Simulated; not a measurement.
# InFe2Na3O6, PBE +U: a self-consistent calculation at fixed positions

Program: an electronic-structure code (development build), plane waves with its own PAW datasets. The cell is a known structure type with other elements put in, then strained and with its atoms displaced. It was generated, and needn't be a real material.

## Input

Lengths are in Å, energies in eV and positions fractional. Keys for the starting density, mixing and convergence are left out.

```yaml
crystal:
  lattice:
    - [2.609351, 4.515655, -0.006073]
    - [2.607359, -4.514504, -0.000433]
    - [1.750777, 0.003672, -5.262539]
  atoms:
    - { symbol: In, position: [0.008787, 0.003329, 0.9948] }
    - { symbol: Fe, position: [0.675182, 0.338813, 0.998736] }
    - { symbol: Fe, position: [0.331967, 0.663193, 0.998097] }
    - { symbol: Na, position: [0.506762, 0.512194, 0.497277] }
    - { symbol: Na, position: [0.832415, 0.17082, 0.500388] }
    - { symbol: Na, position: [0.164081, 0.830248, 0.502054] }
    - { symbol: O, position: [0.623611, 0.938182, 0.201994] }
    - { symbol: O, position: [0.07406, 0.376714, 0.787518] }
    - { symbol: O, position: [0.38034, 0.069256, 0.795155] }
    - { symbol: O, position: [0.929122, 0.623127, 0.201766] }
    - { symbol: O, position: [0.758138, 0.754321, 0.806362] }
    - { symbol: O, position: [0.25657, 0.256079, 0.199554] }
kpoints:
  mp_grid: { grid: [4, 4, 4], shift: [0.5, 0.5, 0.5] }
magnetization:
  spin_polarized: true
scf:
  occupations: { method: fermi_dirac }
hamiltonian:
  pseudopotentials: { kind: paw }
  xc: pbe
  hubbard:
    projectors: all-electron-ortho-atomic
    sites: [{ species: Fe, l: d, u_eff: 6.76 }]
basis:
  ecutwfc: 420
```

## Result

- Free energy: -22416.4452 eV per cell, -1868.0371 eV per atom (its zero depends on the PAW datasets)
- Energy extrapolated to zero smearing: -22416.4452 eV per cell
- Valence electrons: 108
- k-points at the start of the run: 32
- Spin: collinear
- Total spin moment of the cell: about 0.0 μB

Electrons near each atom are the smooth valence density's integral over a sphere (radii in Å: In 1.40, Fe 1.40, Na 1.40, O 0.95). The spheres may overlap, only waves up to 11 Å⁻¹ are summed, and the values aren't ionic charges. The spin moments are the program's own, from other spheres that don't overlap.

| Atom | Electrons | Spin moment, μB |
|---|---|---|
| In 1 | 13.15 | 0.00 |
| Fe 2 | 15.51 | -3.98 |
| Fe 3 | 15.46 | 3.97 |
| Na 4 | 8.65 | 0.00 |
| Na 5 | 8.61 | 0.00 |
| Na 6 | 8.61 | 0.00 |
| O 7 | 5.78 | -0.01 |
| O 8 | 5.80 | 0.01 |
| O 9 | 5.81 | 0.00 |
| O 10 | 5.80 | -0.01 |
| O 11 | 5.82 | 0.00 |
| O 12 | 5.78 | 0.01 |

Long-wave Fourier components of the smooth valence density, as its integral over the cell times exp(-iG·r), in electrons:

| h k l | d, Å | Re | Im |
|---|---|---|---|
| 0 0 1 | 5.260 | 24.2 | 0.66 |
| 1 -1 0 | 4.515 | -0.66 | -0.12 |
| 1 0 0 | 4.339 | -0.71 | 0.14 |
| 0 1 0 | 4.339 | -2.22 | 0.20 |
| 1 0 1 | 3.927 | -0.88 | 0.52 |
| 0 1 1 | 3.924 | -1.95 | 0.28 |
| 1 -1 1 | 3.428 | -2.19 | -0.43 |
| 1 -1 -1 | 3.424 | -1.98 | -0.57 |
| 0 1 -1 | 2.968 | -4.11 | -0.69 |
| 1 0 -1 | 2.966 | -4.13 | -0.83 |
| 0 0 2 | 2.630 | 25.7 | 0.51 |
| 1 0 2 | 2.592 | -4.48 | 0.31 |
| 0 1 2 | 2.590 | -5.78 | 1.20 |
| 1 1 1 | 2.575 | 6.38 | 0.20 |

This state isn't known to be the ground state.
